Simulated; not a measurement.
# Mn2N2, r2SCAN +U: a self-consistent calculation at fixed positions

Program: an electronic-structure code (development build), plane waves with its own PAW datasets. The cell is a known structure type with other elements put in, at an estimated volume. It was generated, and needn't be a real material.

## Input

Lengths are in Å, energies in eV and positions fractional. Keys for the starting density, mixing and convergence are left out.

```yaml
crystal:
  lattice:
    - [4.19454639, 2.09727319, 2.09727319]
    - [2.09727319, 4.19454639, 2.09727319]
    - [2.09727319, 2.09727319, 4.19454639]
  atoms:
    - { symbol: Mn, position: [0.0, 0.0, 0.0], spin: 4.0 }
    - { symbol: Mn, position: [0.5, 0.5, 0.5], spin: 4.0 }
    - { symbol: "N", position: [0.25, 0.25, 0.25] }
    - { symbol: "N", position: [0.75, 0.75, 0.75] }
kpoints:
  mp_grid: { grid: [7, 7, 7], shift: [0.5, 0.5, 0.5] }
magnetization:
  spin_polarized: true
scf:
  occupations: { method: fermi_dirac, width: 0.0164 }
hamiltonian:
  pseudopotentials: { kind: paw }
  xc: r2scan
  hubbard:
    projectors: all-electron-ortho-atomic
    sites: [{ species: Mn, l: d, u_eff: 1.68 }]
basis:
  ecutwfc: 500
```

## Result

- Free energy: -8578.1060 eV per cell, -2144.5265 eV per atom (its zero depends on the PAW datasets)
- Energy extrapolated to zero smearing: -8578.1052 eV per cell
- Valence electrons: 40
- k-points at the start of the run: 44
- Spin: collinear
- Total spin moment of the cell: about 7.9 μB

Electrons near each atom are the smooth valence density's integral over a sphere (radii in Å: Mn 1.40, N 1.02). The spheres may overlap, only waves up to 11 Å⁻¹ are summed, and the values aren't ionic charges. The spin moments are the program's own, from other spheres that don't overlap.

| Atom | Electrons | Spin moment, μB |
|---|---|---|
| Mn 1 | 14.87 | 3.62 |
| Mn 2 | 14.87 | 3.62 |
| N 3 | 5.02 | -0.07 |
| N 4 | 5.02 | -0.07 |

Long-wave Fourier components of the smooth valence density, as its integral over the cell times exp(-iG·r), in electrons:

| h k l | d, Å | Re | Im |
|---|---|---|---|
| 0 1 1 | 2.422 | 12.2 | 0.00 |
| 1 0 1 | 2.422 | 12.2 | 0.00 |
| 1 1 0 | 2.422 | 12.2 | 0.00 |
| 2 2 2 | 2.422 | 12.2 | 0.00 |
| 1 1 2 | 2.097 | 20.3 | 0.00 |
| 1 2 1 | 2.097 | 20.3 | 0.00 |
| 2 1 1 | 2.097 | 20.3 | 0.00 |
| 0 1 -1 | 1.483 | 12.3 | 0.00 |
| 1 0 -1 | 1.483 | 12.3 | 0.00 |
| 1 -1 0 | 1.483 | 12.3 | 0.00 |
| 3 3 2 | 1.483 | 12.3 | 0.00 |
| 2 3 3 | 1.483 | 12.3 | 0.00 |
| 3 2 3 | 1.483 | 12.3 | 0.00 |
| 0 0 2 | 1.265 | 6.63 | 0.00 |

This state isn't known to be the ground state.
